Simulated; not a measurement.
# HgSnAu2S4, a composed functional: a self-consistent calculation at fixed positions

Program: an electronic-structure code (development build), plane waves with its own PAW datasets. The cell is a known structure type with other elements put in, at an estimated volume. It was generated, and needn't be a real material.

## Input

Lengths are in Å, energies in eV and positions fractional. Keys for the starting density, mixing and convergence are left out.

```yaml
crystal:
  lattice:
    - [0.0, 5.743747, 0.0]
    - [5.743747, 0.0, 0.0]
    - [2.871873, 2.871873, -5.589545]
  atoms:
    - { symbol: Hg, position: [0.0, 0.0, 0.0] }
    - { symbol: Sn, position: [0.5, 0.5, 0.0] }
    - { symbol: Au, position: [0.25, 0.75, 0.5] }
    - { symbol: Au, position: [0.75, 0.25, 0.5] }
    - { symbol: S, position: [0.60342, 0.60342, 0.27356] }
    - { symbol: S, position: [0.39658, 0.87698, 0.72644] }
    - { symbol: S, position: [0.12302, 0.12302, 0.27356] }
    - { symbol: S, position: [0.87698, 0.39658, 0.72644] }
kpoints:
  mp_grid: { grid: [4, 4, 3], shift: [0.0, 0.0, 0.0] }
magnetization:
  spin_polarized: false
scf:
  occupations: { method: gaussian, width: 0.1056 }
  lower_state_search: "off"
hamiltonian:
  pseudopotentials: { kind: paw }
  xc: { exchange: r2scan, correlation: pbe }
basis:
  ecutwfc: 500
```

## Result

- Free energy: -49811.9738 eV per cell, -6226.4967 eV per atom (its zero depends on the PAW datasets)
- Energy extrapolated to zero smearing: -49811.9722 eV per cell
- Valence electrons: 96
- k-points at the start of the run: 17
- Spin: not polarised

Electrons near each atom are the smooth valence density's integral over a sphere (radii in Å: Hg 1.40, Sn 1.40, Au 1.40, S 1.32). The spheres may overlap, only waves up to 11 Å⁻¹ are summed, and the values aren't ionic charges.

| Atom | Electrons |
|---|---|
| Hg 1 | 18.52 |
| Sn 2 | 12.20 |
| Au 3 | 18.05 |
| Au 4 | 18.05 |
| S 5 | 5.50 |
| S 6 | 5.50 |
| S 7 | 5.50 |
| S 8 | 5.50 |

Long-wave Fourier components of the smooth valence density, as its integral over the cell times exp(-iG·r), in electrons:

| h k l | d, Å | Re | Im |
|---|---|---|---|
| 0 0 1 | 5.590 | -6.82 | 0.00 |
| 0 1 0 | 5.109 | 4.88 | 0.00 |
| 0 1 1 | 5.109 | 4.88 | 0.00 |
| 1 0 0 | 5.109 | 4.88 | 0.00 |
| 1 0 1 | 5.109 | 4.88 | 0.00 |
| 1 -1 0 | 4.061 | -3.75 | 0.00 |
| 1 1 1 | 4.061 | -3.75 | 0.00 |
| 1 1 0 | 3.286 | 47.3 | -11.9 |
| 1 1 2 | 3.286 | 47.3 | 11.9 |
| 1 -1 1 | 3.286 | 47.3 | -11.9 |
| 1 -1 -1 | 3.286 | 47.3 | 11.9 |
| 0 1 2 | 3.126 | 5.22 | 0.00 |
| 0 1 -1 | 3.126 | 5.22 | 0.00 |
| 1 0 2 | 3.126 | 5.22 | 0.00 |

This state isn't known to be the ground state.
